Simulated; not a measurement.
# NaPt2, PBE: a self-consistent calculation at fixed positions

Program: an electronic-structure code (development build), plane waves with its own PAW datasets. The cell is a known structure type with other elements put in, at an estimated volume. It was generated, and needn't be a real material.

## Input

Lengths are in Å, energies in eV and positions fractional. Keys for the starting density, mixing and convergence are left out.

```yaml
crystal:
  lattice:
    - [0.0, 0.0, 4.067025]
    - [2.932521, 0.0, 0.0]
    - [1.46626, 4.378154, -2.033512]
  atoms:
    - { symbol: Na, position: [0.0, 0.0, 0.0] }
    - { symbol: Pt, position: [0.334, 0.666, 0.668] }
    - { symbol: Pt, position: [0.666, 0.334, 0.332] }
kpoints:
  mp_grid: { grid: [5, 6, 4], shift: [0.5, 0.5, 0.0] }
magnetization:
  spin_polarized: false
scf:
  occupations: { method: cold, width: 0.273 }
  lower_state_search: "off"
hamiltonian:
  pseudopotentials: { kind: paw }
  xc: pbe
basis:
  ecutwfc: 420
```

## Result

- Free energy: -26532.0729 eV per cell, -8844.0243 eV per atom (its zero depends on the PAW datasets)
- Energy extrapolated to zero smearing: -26532.0701 eV per cell
- Valence electrons: 45
- k-points at the start of the run: 60
- Spin: not polarised

Electrons near each atom are the smooth valence density's integral over a sphere (radii in Å: Na 1.40, Pt 1.40). The spheres may overlap, only waves up to 11 Å⁻¹ are summed, and the values aren't ionic charges.

| Atom | Electrons |
|---|---|
| Na 1 | 8.60 |
| Pt 2 | 16.79 |
| Pt 3 | 16.79 |

Long-wave Fourier components of the smooth valence density, as its integral over the cell times exp(-iG·r), in electrons:

| h k l | d, Å | Re | Im |
|---|---|---|---|
| 0 0 1 | 4.378 | -6.22 | 0.00 |
| 1 0 0 | 3.689 | -5.66 | 0.00 |
| 1 0 -1 | 3.689 | -5.66 | 0.00 |
| 0 1 0 | 2.781 | -3.68 | 0.00 |
| 0 1 1 | 2.781 | -3.68 | 0.00 |
| 1 1 0 | 2.379 | 22.6 | 0.00 |
| 1 -1 -1 | 2.379 | 22.6 | 0.00 |
| 1 0 1 | 2.371 | 22.5 | 0.00 |
| 1 0 -2 | 2.371 | 22.5 | 0.00 |
| 0 0 2 | 2.189 | -1.93 | 0.00 |
| 1 -1 0 | 2.090 | -1.28 | 0.00 |
| 1 1 1 | 2.090 | -1.28 | 0.00 |
| 1 -1 -2 | 2.090 | -1.28 | 0.00 |
| 1 1 -1 | 2.090 | -1.28 | 0.00 |

This state isn't known to be the ground state.
